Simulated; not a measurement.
# Au2Sn2Sr2, PBE: a self-consistent calculation at fixed positions

Program: an electronic-structure code (development build), plane waves with its own PAW datasets. The cell is a known structure type with other elements put in, at an estimated volume. It was generated, and needn't be a real material.

## Input

Lengths are in Å, energies in eV and positions fractional. Keys for the starting density, mixing and convergence are left out.

```yaml
crystal:
  lattice:
    - [-2.314018, 3.648154, 3.995351]
    - [4.628037, 0.0, 0.0]
    - [2.314018, 3.648154, -3.995351]
  atoms:
    - { symbol: Au, position: [0.89909, 0.68259, 0.53391] }
    - { symbol: Au, position: [0.46609, 0.68259, 0.10091] }
    - { symbol: Sn, position: [0.3206, 0.013, 0.2946] }
    - { symbol: Sn, position: [0.7054, 0.013, 0.6794] }
    - { symbol: Sr, position: [0.3058, 0.3058, 0.6942] }
    - { symbol: Sr, position: [0.8876, 0.3876, 0.1124] }
kpoints:
  mp_grid: { grid: [4, 5, 4], shift: [0.5, 0.5, 0.5] }
magnetization:
  spin_polarized: false
scf:
  occupations: { method: gaussian, width: 0.027 }
  lower_state_search: "off"
hamiltonian:
  pseudopotentials: { kind: paw }
  xc: pbe
basis:
  ecutwfc: 420
```

## Result

- Free energy: -45438.8851 eV per cell, -7573.1475 eV per atom (its zero depends on the PAW datasets)
- Energy extrapolated to zero smearing: -45438.8850 eV per cell
- Valence electrons: 86
- k-points at the start of the run: 26
- Spin: not polarised

Electrons near each atom are the smooth valence density's integral over a sphere (radii in Å: Au 1.40, Sn 1.40, Sr 1.40). The spheres may overlap, only waves up to 11 Å⁻¹ are summed, and the values aren't ionic charges.

| Atom | Electrons |
|---|---|
| Au 1 | 18.01 |
| Au 2 | 18.01 |
| Sn 3 | 12.55 |
| Sn 4 | 12.55 |
| Sr 5 | 8.20 |
| Sr 6 | 8.16 |

Long-wave Fourier components of the smooth valence density, as its integral over the cell times exp(-iG·r), in electrons:

| h k l | d, Å | Re | Im |
|---|---|---|---|
| 0 0 1 | 5.388 | -7.84 | -4.65 |
| 1 0 0 | 5.388 | -7.84 | 4.65 |
| 0 1 0 | 4.005 | 1.44 | 14.7 |
| 1 -1 -1 | 4.005 | 1.44 | 14.7 |
| 1 0 -1 | 3.995 | -2.91 | -14.7 |
| 0 1 1 | 3.908 | -1.15 | 0.00 |
| 1 -1 0 | 3.908 | -1.15 | 0.00 |
| 1 0 1 | 3.648 | -27.8 | 0.00 |
| 0 1 -1 | 2.794 | -12.2 | -3.98 |
| 1 1 0 | 2.794 | -12.2 | -3.98 |
| 1 -1 -2 | 2.794 | -12.2 | -3.98 |
| 2 -1 -1 | 2.794 | -12.2 | -3.98 |
| 1 1 1 | 2.697 | -7.59 | -23.0 |
| 1 -1 1 | 2.697 | -7.59 | 23.0 |

This state isn't known to be the ground state.
